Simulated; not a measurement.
# AuC2N2Se2, a composed functional: a self-consistent calculation at fixed positions

Program: an electronic-structure code (development build), plane waves with its own PAW datasets. The cell is a known structure type with other elements put in, then strained and with its atoms displaced. It was generated, and needn't be a real material.

## Input

Lengths are in Å, energies in eV and positions fractional. Keys for the starting density, mixing and convergence are left out.

```yaml
crystal:
  lattice:
    - [4.075002, -0.047171, -0.046544]
    - [1.665475, 5.436374, -0.050584]
    - [0.458467, 1.120804, 6.254357]
  atoms:
    - { symbol: Au, position: [0.002685, 0.01137, 0.014298] }
    - { symbol: C, position: [0.212397, 0.528849, 0.776665] }
    - { symbol: C, position: [0.751937, 0.481729, 0.216205] }
    - { symbol: "N", position: [0.93737, 0.275076, 0.138951] }
    - { symbol: "N", position: [0.147867, 0.720047, 0.858819] }
    - { symbol: Se, position: [0.328611, 0.232801, 0.723045] }
    - { symbol: Se, position: [0.653148, 0.819771, 0.278661] }
kpoints:
  mp_grid: { grid: [5, 4, 3], shift: [0.0, 0.5, 0.0] }
magnetization:
  spin_polarized: false
scf:
  occupations: { method: gaussian, width: 0.0358 }
  lower_state_search: "off"
hamiltonian:
  pseudopotentials: { kind: paw }
  xc:
    exchange: { pbe: { weight: 1.0, kappa: 0.647, mu: 0.2101 } }
    correlation: pbe
basis:
  ecutwfc: 420
```

## Result

- Free energy: -25310.3987 eV per cell, -3615.7712 eV per atom (its zero depends on the PAW datasets)
- Energy extrapolated to zero smearing: -25310.3968 eV per cell
- Valence electrons: 69
- k-points at the start of the run: 30
- Spin: not polarised

Electrons near each atom are the smooth valence density's integral over a sphere (radii in Å: Au 1.40, C 1.06, N 1.02, Se 1.40). The spheres may overlap, only waves up to 11 Å⁻¹ are summed, and the values aren't ionic charges.

| Atom | Electrons |
|---|---|
| Au 1 | 18.49 |
| C 2 | 4.58 |
| C 3 | 3.91 |
| N 4 | 5.24 |
| N 5 | 5.22 |
| Se 6 | 15.41 |
| Se 7 | 15.05 |

Long-wave Fourier components of the smooth valence density, as its integral over the cell times exp(-iG·r), in electrons:

| h k l | d, Å | Re | Im |
|---|---|---|---|
| 0 0 1 | 6.266 | 18.7 | -1.38 |
| 0 1 0 | 5.375 | 15.3 | -2.19 |
| 0 1 1 | 4.476 | 29.0 | -6.55 |
| 1 0 0 | 3.910 | 7.65 | -2.61 |
| 0 1 -1 | 3.773 | -5.64 | 4.22 |
| 1 1 0 | 3.683 | -6.13 | 0.48 |
| 1 1 1 | 3.364 | 2.62 | -1.77 |
| 1 0 1 | 3.330 | 45.2 | -1.40 |
| 1 0 -1 | 3.305 | -9.00 | -0.62 |
| 0 0 2 | 3.133 | -14.5 | -2.12 |
| 1 1 -1 | 3.014 | 31.8 | -2.33 |
| 0 1 2 | 2.934 | -3.53 | -0.89 |
| 1 -1 0 | 2.814 | 19.2 | 4.89 |
| 0 2 0 | 2.687 | -8.06 | 3.70 |

This state isn't known to be the ground state.
